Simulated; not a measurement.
# La3Ni2O6, PBE: a self-consistent calculation at fixed positions

Program: an electronic-structure code (development build), plane waves with its own PAW datasets. The cell matches entry 4101345 of the Crystallography Open Database, at 0.988 times its volume per atom.

## Input

Lengths are in Å, energies in eV and positions fractional. Keys for the starting density, mixing and convergence are left out.

```yaml
crystal:
  lattice:
    - [-1.97625532, 1.97625532, 9.61854607]
    - [1.97625532, -1.97625532, 9.61854607]
    - [1.97625532, 1.97625532, -9.61854607]
  atoms:
    - { symbol: La, position: [0.5, 0.5, 0.0] }
    - { symbol: La, position: [0.317, 0.317, 0.0] }
    - { symbol: La, position: [0.683, 0.683, 0.0] }
    - { symbol: Ni, position: [0.0826, 0.0826, 0.0], spin: 2.0 }
    - { symbol: Ni, position: [0.9174, 0.9174, 0.0], spin: 2.0 }
    - { symbol: O, position: [0.75, 0.25, 0.5] }
    - { symbol: O, position: [0.25, 0.75, 0.5] }
    - { symbol: O, position: [0.5838, 0.0838, 0.5] }
    - { symbol: O, position: [0.0838, 0.5838, 0.5] }
    - { symbol: O, position: [0.4162, 0.9162, 0.5] }
    - { symbol: O, position: [0.9162, 0.4162, 0.5] }
kpoints:
  mp_grid: { grid: [5, 5, 6], shift: [0.5, 0.5, 0.5] }
magnetization:
  spin_polarized: true
scf:
  occupations: { method: cold, width: 0.0603 }
hamiltonian:
  pseudopotentials: { kind: paw }
  xc: pbe
basis:
  ecutwfc: 420
```

## Result

- Free energy: -33846.8907 eV per cell, -3076.9901 eV per atom (its zero depends on the PAW datasets)
- Energy extrapolated to zero smearing: -33846.8910 eV per cell
- Valence electrons: 105
- k-points at the start of the run: 45
- Spin: collinear
- Total spin moment of the cell: about 1.1 μB

Electrons near each atom are the smooth valence density's integral over a sphere (radii in Å: La 1.40, Ni 1.38, O 0.95). The spheres may overlap, only waves up to 11 Å⁻¹ are summed, and the values aren't ionic charges. The spin moments are the program's own, from other spheres that don't overlap.

| Atom | Electrons | Spin moment, μB |
|---|---|---|
| La 1 | 8.29 | -0.01 |
| La 2 | 8.31 | 0.00 |
| La 3 | 8.31 | 0.00 |
| Ni 4 | 17.94 | 0.53 |
| Ni 5 | 17.94 | 0.53 |
| O 6 | 5.74 | 0.00 |
| O 7 | 5.74 | 0.00 |
| O 8 | 5.68 | 0.02 |
| O 9 | 5.68 | 0.02 |
| O 10 | 5.68 | 0.02 |
| O 11 | 5.68 | 0.02 |

Long-wave Fourier components of the smooth valence density, as its integral over the cell times exp(-iG·r), in electrons:

| h k l | d, Å | Re | Im |
|---|---|---|---|
| 1 1 -1 | 9.618 | 14.2 | 0.00 |
| 2 2 -2 | 4.809 | -9.85 | 0.00 |
| 0 1 -1 | 3.872 | 15.5 | 0.00 |
| 0 1 0 | 3.872 | 15.5 | 0.00 |
| 1 0 0 | 3.872 | 15.5 | 0.00 |
| 1 0 -1 | 3.872 | 15.5 | 0.00 |
| 1 2 -1 | 3.365 | 4.89 | 0.00 |
| 1 2 -2 | 3.365 | 4.89 | 0.00 |
| 2 1 -1 | 3.365 | 4.89 | 0.00 |
| 2 1 -2 | 3.365 | 4.89 | 0.00 |
| 3 3 -3 | 3.206 | -44.1 | 0.00 |
| 0 0 1 | 2.795 | 11.1 | 0.00 |
| 1 -1 0 | 2.795 | 11.1 | 0.00 |
| 2 3 -2 | 2.757 | -31.6 | 0.00 |

This state isn't known to be the ground state.
